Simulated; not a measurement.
# C4Cl4O8Pb4, PBE: a self-consistent calculation at fixed positions

Program: an electronic-structure code (development build), plane waves with its own PAW datasets. The cell is strained, with displaced atoms. It was generated, and needn't be a real material.

## Input

Lengths are in Å, energies in eV and positions fractional. Keys for the starting density, mixing and convergence are left out.

```yaml
crystal:
  lattice:
    - [5.762876, 5.974631, -0.086335]
    - [2.818833, -2.923967, 0.124607]
    - [-2.185759, -2.710068, -9.699377]
  atoms:
    - { symbol: C, position: [0.571056, 0.393042, 0.496449] }
    - { symbol: C, position: [0.07137, 0.364734, 0.501723] }
    - { symbol: C, position: [0.936568, 0.634861, 0.498277] }
    - { symbol: C, position: [0.438933, 0.624505, 0.501488] }
    - { symbol: Cl, position: [0.069695, 0.274845, 0.874677] }
    - { symbol: Cl, position: [0.581747, 0.296826, 0.887535] }
    - { symbol: Cl, position: [0.42553, 0.733398, 0.114318] }
    - { symbol: Cl, position: [0.916532, 0.703978, 0.118033] }
    - { symbol: O, position: [0.696339, 0.349449, 0.616799] }
    - { symbol: O, position: [0.19951, 0.330614, 0.604977] }
    - { symbol: O, position: [0.528078, 0.233089, 0.382767] }
    - { symbol: O, position: [0.033169, 0.198484, 0.390592] }
    - { symbol: O, position: [0.804962, 0.673103, 0.392038] }
    - { symbol: O, position: [0.312914, 0.679485, 0.391619] }
    - { symbol: O, position: [0.967593, 0.78106, 0.61338] }
    - { symbol: O, position: [0.472442, 0.782211, 0.605437] }
    - { symbol: Pb, position: [0.26637, 0.757204, 0.780558] }
    - { symbol: Pb, position: [0.784724, 0.771996, 0.78466] }
    - { symbol: Pb, position: [0.230776, 0.2178, 0.225591] }
    - { symbol: Pb, position: [0.713132, 0.225382, 0.213056] }
kpoints:
  mp_grid: { grid: [3, 5, 2], shift: [0.5, 0.0, 0.5] }
magnetization:
  spin_polarized: false
scf:
  occupations: { method: fermi_dirac }
  lower_state_search: "off"
hamiltonian:
  pseudopotentials: { kind: paw }
  xc: pbe
basis:
  ecutwfc: 420
```

## Result

- Free energy: -57489.8400 eV per cell, -2874.4920 eV per atom (its zero depends on the PAW datasets)
- Energy extrapolated to zero smearing: -57489.8400 eV per cell
- Valence electrons: 148
- k-points at the start of the run: 15
- Spin: not polarised

Electrons near each atom are the smooth valence density's integral over a sphere (radii in Å: C 1.06, Cl 1.28, O 0.95, Pb 1.40). The spheres may overlap, only waves up to 11 Å⁻¹ are summed, and the values aren't ionic charges.

| Atom | Electrons |
|---|---|
| C 1 | 5.22 |
| C 2 | 5.52 |
| C 3 | 5.36 |
| C 4 | 5.82 |
| Cl 5 | 6.21 |
| Cl 6 | 6.19 |
| Cl 7 | 6.20 |
| Cl 8 | 6.20 |
| O 9 | 5.82 |
| O 10 | 5.97 |
| O 11 | 5.90 |
| O 12 | 5.91 |
| O 13 | 5.90 |
| O 14 | 5.91 |
| O 15 | 5.92 |
| O 16 | 6.03 |
| Pb 17 | 11.75 |
| Pb 18 | 11.76 |
| Pb 19 | 11.74 |
| Pb 20 | 11.74 |

Long-wave Fourier components of the smooth valence density, as its integral over the cell times exp(-iG·r), in electrons:

| h k l | d, Å | Re | Im |
|---|---|---|---|
| 0 0 1 | 9.740 | -21.2 | -0.01 |
| 1 0 0 | 7.841 | -0.36 | 0.41 |
| 1 0 -1 | 7.401 | 0.19 | -1.49 |
| 1 0 1 | 5.318 | -0.55 | 5.04 |
| 1 0 -2 | 4.919 | -2.16 | -0.61 |
| 0 0 2 | 4.870 | -16.7 | 0.63 |
| 2 0 -1 | 4.135 | -10.8 | 0.47 |
| 0 1 0 | 4.061 | -12.5 | 1.15 |
| 2 0 0 | 3.921 | -13.6 | -0.09 |
| 0 1 1 | 3.750 | -14.6 | -2.94 |
| 0 1 -1 | 3.746 | 34.1 | 1.82 |
| 2 0 -2 | 3.701 | 33.7 | 0.39 |
| 1 -1 0 | 3.657 | 2.08 | -2.53 |
| 1 0 2 | 3.639 | 0.24 | 1.50 |

This state isn't known to be the ground state.
